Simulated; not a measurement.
# Fe2Cl2O2, a composed functional: a self-consistent calculation at fixed positions

Program: an electronic-structure code (development build), plane waves with its own PAW datasets. The cell is strained, with displaced atoms. It was generated, and needn't be a real material.

## Input

Lengths are in Å, energies in eV and positions fractional. Keys for the starting density, mixing and convergence are left out.

```yaml
crystal:
  lattice:
    - [3.851385, -0.016392, -0.119901]
    - [-0.03344, 7.696478, -0.237163]
    - [-0.105512, -0.102306, 3.383539]
  atoms:
    - { symbol: Fe, position: [0.974278, 0.112986, 0.508329], spin: 4.0 }
    - { symbol: Fe, position: [0.51795, 0.880954, 0.996341], spin: 4.0 }
    - { symbol: Cl, position: [0.039098, 0.295431, 0.06319] }
    - { symbol: Cl, position: [0.506361, 0.700414, 0.470475] }
    - { symbol: O, position: [0.018868, 0.893146, 0.972331] }
    - { symbol: O, position: [0.516219, 0.096127, 0.485715] }
kpoints:
  mp_grid: { grid: [5, 3, 5], shift: [0, 0, 0] }
magnetization:
  spin_polarized: true
scf:
  occupations: { method: gaussian, width: 0.2167 }
hamiltonian:
  pseudopotentials: { kind: paw }
  xc: { preset: r2scan0, exx: 0.13 }
basis:
  ecutwfc: 500
```

## Result

- Free energy: -12275.0268 eV per cell, -2045.8378 eV per atom (its zero depends on the PAW datasets)
- Energy extrapolated to zero smearing: -12275.0268 eV per cell
- Valence electrons: 58
- k-points at the start of the run: 38
- Spin: collinear
- Total spin moment of the cell: about 10.0 μB

Electrons near each atom are the smooth valence density's integral over a sphere (radii in Å: Fe 1.40, Cl 1.28, O 0.95). The spheres may overlap, only waves up to 11 Å⁻¹ are summed, and the values aren't ionic charges. The spin moments are the program's own, from other spheres that don't overlap.

| Atom | Electrons | Spin moment, μB |
|---|---|---|
| Fe 1 | 15.89 | 3.68 |
| Fe 2 | 15.74 | 3.87 |
| Cl 3 | 6.39 | 0.20 |
| Cl 4 | 6.40 | 0.22 |
| O 5 | 5.70 | 0.47 |
| O 6 | 5.74 | 0.46 |

Long-wave Fourier components of the smooth valence density, as its integral over the cell times exp(-iG·r), in electrons:

| h k l | d, Å | Re | Im |
|---|---|---|---|
| 0 1 0 | 7.685 | 27.7 | 0.69 |
| 1 0 0 | 3.846 | -0.20 | 2.44 |
| 0 2 0 | 3.843 | -1.94 | 0.11 |
| 1 -1 0 | 3.455 | 0.31 | 20.4 |
| 1 1 0 | 3.423 | 0.07 | -15.0 |
| 0 0 1 | 3.374 | -0.30 | -1.07 |
| 0 1 -1 | 3.162 | 0.92 | 12.2 |
| 0 1 1 | 3.022 | -1.58 | 15.2 |
| 1 -2 0 | 2.734 | -1.62 | 10.5 |
| 1 2 0 | 2.703 | 2.07 | -8.64 |
| 1 0 -1 | 2.619 | -6.72 | -2.97 |
| 0 2 -1 | 2.616 | -0.78 | 29.6 |
| 0 3 0 | 2.562 | -10.3 | -0.79 |
| 1 1 -1 | 2.510 | -11.0 | -2.35 |

This state isn't known to be the ground state. A hybrid can settle in a wrong state on a partly filled d or f shell, so these values are doubtful.
